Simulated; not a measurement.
# ZnAl2Se4, r2SCAN0: a self-consistent calculation at fixed positions

Program: an electronic-structure code (development build), plane waves with its own PAW datasets. The cell is strained, with displaced atoms. It was generated, and needn't be a real material.

## Input

Lengths are in Å, energies in eV and positions fractional. Keys for the starting density, mixing and convergence are left out.

```yaml
crystal:
  lattice:
    - [-0.025701, 5.297856, 0.138713]
    - [5.541531, -0.025701, -0.011745]
    - [2.769546, 2.498701, -5.283502]
  atoms:
    - { symbol: Zn, position: [0.998437, 0.999792, 0.003912] }
    - { symbol: Al, position: [0.753818, 0.246046, 0.505288] }
    - { symbol: Se, position: [0.388659, 0.397292, 0.749174] }
    - { symbol: Se, position: [0.615999, 0.139935, 0.253571] }
    - { symbol: Se, position: [0.884346, 0.865991, 0.732434] }
    - { symbol: Se, position: [0.133038, 0.63269, 0.249575] }
    - { symbol: Al, position: [0.49704, 0.505456, 0.006616] }
kpoints:
  mp_grid: { grid: [2, 2, 2], shift: [0, 0, 0] }
magnetization:
  spin_polarized: false
scf:
  occupations: { method: fermi_dirac }
hamiltonian:
  pseudopotentials: { kind: paw }
  xc: r2scan0
basis:
  ecutwfc: 500
```

## Result

The hybrid ran on the mesh above. Its free energy and density were then corrected to a 4×4×4 mesh, by adding the change that an r2SCAN run showed between the two meshes.

- Free energy: -26321.1067 eV per cell, -3760.1581 eV per atom (its zero depends on the PAW datasets)
- Valence electrons: 82
- k-points at the start of the run: 8
- Spin: not polarised

Electrons near each atom are the smooth valence density's integral over a sphere (radii in Å: Zn 1.40, Al 1.40, Se 1.40). The spheres may overlap, only waves up to 11 Å⁻¹ are summed, and the values aren't ionic charges.

| Atom | Electrons |
|---|---|
| Zn 1 | 11.42 |
| Al 2 | 2.40 |
| Se 3 | 15.30 |
| Se 4 | 15.36 |
| Se 5 | 15.31 |
| Se 6 | 15.32 |
| Al 7 | 2.60 |

Long-wave Fourier components of the smooth valence density, as the integral over the cell of the density times exp(-iG·r), in electrons:

| h k l | d, Å | Re | Im |
|---|---|---|---|
| 0 0 1 | 5.341 | 8.54 | -0.34 |
| 0 1 1 | 4.927 | 5.21 | -0.91 |
| 0 1 0 | 4.911 | 6.44 | 0.18 |
| 1 0 0 | 4.843 | 7.44 | 0.73 |
| 1 0 1 | 4.647 | 6.53 | -1.92 |
| 1 -1 0 | 3.845 | 9.34 | -2.44 |
| 1 1 1 | 3.810 | 9.57 | -0.69 |
| 1 -1 -1 | 3.182 | 9.80 | -44.8 |
| 1 1 0 | 3.154 | 13.9 | 45.0 |
| 1 -1 1 | 3.063 | 7.47 | 44.1 |
| 1 1 2 | 3.052 | 7.56 | -44.1 |
| 1 0 -1 | 3.028 | 8.41 | -1.61 |
| 0 1 2 | 3.001 | 12.1 | -2.86 |
| 0 1 -1 | 2.990 | 8.87 | 0.95 |

This state isn't known to be the ground state.
